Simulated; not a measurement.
# Co4W7B8, a composed functional: a self-consistent calculation at fixed positions

Program: an electronic-structure code (development build), plane waves with its own PAW datasets. The cell is a crystal's, with a point defect. It was generated, and needn't be a real material.

## Input

Lengths are in Å, energies in eV and positions fractional. Keys for the starting density, mixing and convergence are left out.

```yaml
crystal:
  lattice:
    - [-3.520809, 2.269106, 4.747635]
    - [-0.014212, -4.541065, 6.320997]
    - [3.516251, 2.275663, 1.576022]
  atoms:
    - { symbol: Co, position: [0.021878, 0.991987, 0.059537] }
    - { symbol: Co, position: [0.498196, 0.49862, 0.515888] }
    - { symbol: Co, position: [0.753955, 0.761359, 0.761843] }
    - { symbol: Co, position: [0.261389, 0.239547, 0.215721] }
    - { symbol: W, position: [0.345061, 0.049423, 0.767058] }
    - { symbol: W, position: [0.615172, 0.298962, 0.970213] }
    - { symbol: W, position: [0.105672, 0.783141, 0.509945] }
    - { symbol: W, position: [0.917911, 0.220283, 0.501441] }
    - { symbol: W, position: [0.392662, 0.713067, 0.027785] }
    - { symbol: W, position: [0.655876, 0.939949, 0.242199] }
    - { symbol: W, position: [0.131717, 0.459976, 0.738064] }
    - { symbol: B, position: [0.763402, 0.489049, 0.743876] }
    - { symbol: B, position: [0.30569, 0.968778, 0.288651] }
    - { symbol: B, position: [0.533107, 0.227657, 0.537558] }
    - { symbol: B, position: [0.023333, 0.707778, 0.036526] }
    - { symbol: B, position: [0.978306, 0.283297, 0.950794] }
    - { symbol: B, position: [0.458488, 0.799143, 0.461371] }
    - { symbol: B, position: [0.714481, 0.014316, 0.721329] }
    - { symbol: B, position: [0.25222, 0.502431, 0.215162] }
kpoints:
  mp_grid: { grid: [3, 3, 4], shift: [0.5, 0.5, 0.5] }
magnetization:
  spin_polarized: false
scf:
  occupations: { method: gaussian, width: 0.1544 }
  lower_state_search: "off"
hamiltonian:
  pseudopotentials: { kind: paw }
  xc: { exchange: r2scan, correlation: pbe }
basis:
  ecutwfc: 500
```

## Result

- Free energy: -94543.9343 eV per cell, -4975.9965 eV per atom (its zero depends on the PAW datasets)
- Energy extrapolated to zero smearing: -94543.8839 eV per cell
- Valence electrons: 190
- k-points at the start of the run: 18
- Spin: not polarised

Electrons near each atom are the smooth valence density's integral over a sphere (radii in Å: Co 1.39, W 1.40, B 1.15). The spheres may overlap, only waves up to 11 Å⁻¹ are summed, and the values aren't ionic charges.

| Atom | Electrons |
|---|---|
| Co 1 | 17.57 |
| Co 2 | 17.71 |
| Co 3 | 17.77 |
| Co 4 | 17.73 |
| W 5 | 12.91 |
| W 6 | 12.82 |
| W 7 | 12.79 |
| W 8 | 12.74 |
| W 9 | 12.85 |
| W 10 | 12.83 |
| W 11 | 12.77 |
| B 12 | 3.28 |
| B 13 | 3.87 |
| B 14 | 3.30 |
| B 15 | 3.24 |
| B 16 | 3.35 |
| B 17 | 3.67 |
| B 18 | 3.39 |
| B 19 | 3.22 |

Long-wave Fourier components of the smooth valence density, as its integral over the cell times exp(-iG·r), in electrons:

| h k l | d, Å | Re | Im |
|---|---|---|---|
| 0 1 0 | 7.129 | 11.5 | -1.39 |
| 1 0 0 | 5.800 | -5.61 | -11.8 |
| 1 1 0 | 5.773 | 5.90 | 3.59 |
| 0 0 1 | 4.474 | 3.27 | 7.58 |
| 0 1 -1 | 3.820 | 31.6 | 14.3 |
| 1 -1 0 | 3.812 | 27.1 | 4.70 |
| 1 2 0 | 3.790 | -16.3 | -5.15 |
| 0 1 1 | 3.760 | 4.54 | -16.0 |
| 1 0 1 | 3.570 | -11.5 | -0.54 |
| 0 2 0 | 3.565 | -9.10 | 9.28 |
| 1 1 1 | 3.539 | -1.99 | -11.2 |
| 1 1 -1 | 3.534 | -5.63 | 8.81 |
| 1 0 -1 | 3.516 | 19.8 | -4.09 |
| 2 1 0 | 3.165 | -3.53 | 3.30 |

This state isn't known to be the ground state.
